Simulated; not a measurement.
# Au2InLu, revPBE: a self-consistent calculation at fixed positions

Program: an electronic-structure code (development build), plane waves with its own PAW datasets. The cell is a known structure type with other elements put in, at an estimated volume, with no exact symmetry. It was generated, and needn't be a real material.

## Input

Lengths are in Å, energies in eV and positions fractional. Keys for the starting density, mixing and convergence are left out.

```yaml
crystal:
  lattice:
    - [-0.01188784, 3.4529515, 3.46692657]
    - [3.47234289, -0.02558751, 3.48062624]
    - [3.44934802, 3.44365832, -0.00259366]
  atoms:
    - { symbol: Au, position: [0.230572, 0.312179, 0.232023] }
    - { symbol: Au, position: [0.759232, 0.766844, 0.75707] }
    - { symbol: In, position: [0.97413, 0.032747, 0.976177] }
    - { symbol: Lu, position: [0.467981, 0.537673, 0.521879] }
kpoints:
  mp_grid: { grid: [5, 5, 5], shift: [0.0, 0.0, 0.5] }
magnetization:
  spin_polarized: false
scf:
  occupations: { method: fermi_dirac, width: 0.0153 }
  lower_state_search: "off"
hamiltonian:
  pseudopotentials: { kind: paw }
  xc: revpbe
basis:
  ecutwfc: 420
```

## Result

- Free energy: -46666.2374 eV per cell, -11666.5594 eV per atom (its zero depends on the PAW datasets)
- Energy extrapolated to zero smearing: -46666.2366 eV per cell
- Valence electrons: 76
- k-points at the start of the run: 63
- Spin: not polarised

Electrons near each atom are the smooth valence density's integral over a sphere (radii in Å: Au 1.40, In 1.40, Lu 1.40). The spheres may overlap, only waves up to 11 Å⁻¹ are summed, and the values aren't ionic charges.

| Atom | Electrons |
|---|---|
| Au 1 | 17.89 |
| Au 2 | 17.90 |
| In 3 | 11.46 |
| Lu 4 | 22.86 |

Long-wave Fourier components of the smooth valence density, as its integral over the cell times exp(-iG·r), in electrons:

| h k l | d, Å | Re | Im |
|---|---|---|---|
| 0 1 0 | 4.028 | -14.0 | 3.73 |
| 1 0 0 | 4.007 | -7.56 | -2.37 |
| 0 0 1 | 3.993 | -8.06 | 4.18 |
| 1 1 1 | 3.989 | -10.9 | 4.51 |
| 1 1 0 | 3.475 | 1.32 | 4.65 |
| 0 1 1 | 3.467 | 0.04 | -1.70 |
| 1 0 1 | 3.461 | 0.69 | 2.06 |
| 1 -1 0 | 2.462 | 37.1 | 13.7 |
| 1 2 1 | 2.458 | 37.0 | -14.5 |
| 0 1 -1 | 2.458 | 38.5 | -8.80 |
| 1 0 -1 | 2.450 | 39.1 | 4.98 |
| 2 1 1 | 2.446 | 39.4 | -0.76 |
| 1 1 2 | 2.437 | 38.5 | -5.75 |
| 1 2 0 | 2.101 | -5.17 | 0.97 |

This state isn't known to be the ground state.
